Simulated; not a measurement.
# F6NaPbCs2, RPBE: a self-consistent calculation at fixed positions

Program: an electronic-structure code (development build), plane waves with its own PAW datasets. The cell is a known structure type with other elements put in, then strained and with its atoms displaced. It was generated, and needn't be a real material.

## Input

Lengths are in Å, energies in eV and positions fractional. Keys for the starting density, mixing and convergence are left out.

```yaml
crystal:
  lattice:
    - [0.061315, 4.585806, 4.58687]
    - [4.552777, 0.103486, 4.544699]
    - [4.571931, 4.562789, 0.084332]
  atoms:
    - { symbol: F, position: [0.754455, 0.217709, 0.310228] }
    - { symbol: F, position: [0.280744, 0.749193, 0.19072] }
    - { symbol: F, position: [0.207713, 0.759057, 0.789442] }
    - { symbol: F, position: [0.741249, 0.193275, 0.771394] }
    - { symbol: F, position: [0.251817, 0.2268, 0.750789] }
    - { symbol: F, position: [0.778978, 0.727015, 0.253959] }
    - { symbol: Na, position: [0.5072, 0.45218, 0.499149] }
    - { symbol: Pb, position: [0.019717, 0.033889, 0.952908] }
    - { symbol: Cs, position: [0.237406, 0.316629, 0.186468] }
    - { symbol: Cs, position: [0.768866, 0.716296, 0.797863] }
kpoints:
  mp_grid: { grid: [4, 4, 4], shift: [0.0, 0.5, 0.0] }
magnetization:
  spin_polarized: false
scf:
  occupations: { method: fermi_dirac, width: 0.0176 }
  lower_state_search: "off"
hamiltonian:
  pseudopotentials: { kind: paw }
  xc: rpbe
basis:
  ecutwfc: 420
```

## Result

- Free energy: -29639.9341 eV per cell, -2963.9934 eV per atom (its zero depends on the PAW datasets)
- Energy extrapolated to zero smearing: -29639.9299 eV per cell
- Valence electrons: 83
- k-points at the start of the run: 32
- Spin: not polarised

Electrons near each atom are the smooth valence density's integral over a sphere (radii in Å: F 0.96, Na 1.40, Pb 1.40, Cs 1.40). The spheres may overlap, only waves up to 11 Å⁻¹ are summed, and the values aren't ionic charges.

| Atom | Electrons |
|---|---|
| F 1 | 6.69 |
| F 2 | 6.69 |
| F 3 | 6.75 |
| F 4 | 6.70 |
| F 5 | 6.79 |
| F 6 | 6.67 |
| Na 7 | 8.62 |
| Pb 8 | 12.25 |
| Cs 9 | 6.75 |
| Cs 10 | 6.74 |

Long-wave Fourier components of the smooth valence density, as its integral over the cell times exp(-iG·r), in electrons:

| h k l | d, Å | Re | Im |
|---|---|---|---|
| 1 1 1 | 5.322 | 1.23 | -2.30 |
| 1 0 0 | 5.227 | 5.48 | -0.55 |
| 0 0 1 | 5.191 | 8.89 | 3.68 |
| 0 1 0 | 5.162 | 3.33 | -3.62 |
| 0 1 1 | 4.531 | 19.1 | 12.1 |
| 1 1 0 | 4.522 | 18.5 | 3.09 |
| 1 0 1 | 4.521 | 20.1 | -3.37 |
| 2 1 1 | 3.243 | 10.1 | -1.60 |
| 1 1 2 | 3.229 | 11.0 | 4.79 |
| 1 2 1 | 3.215 | 7.67 | 3.48 |
| 1 0 -1 | 3.187 | 9.34 | -9.83 |
| 1 -1 0 | 3.172 | 9.36 | -1.48 |
| 0 1 -1 | 3.154 | 7.31 | -0.84 |
| 2 1 2 | 2.763 | 1.52 | -0.10 |

This state isn't known to be the ground state.
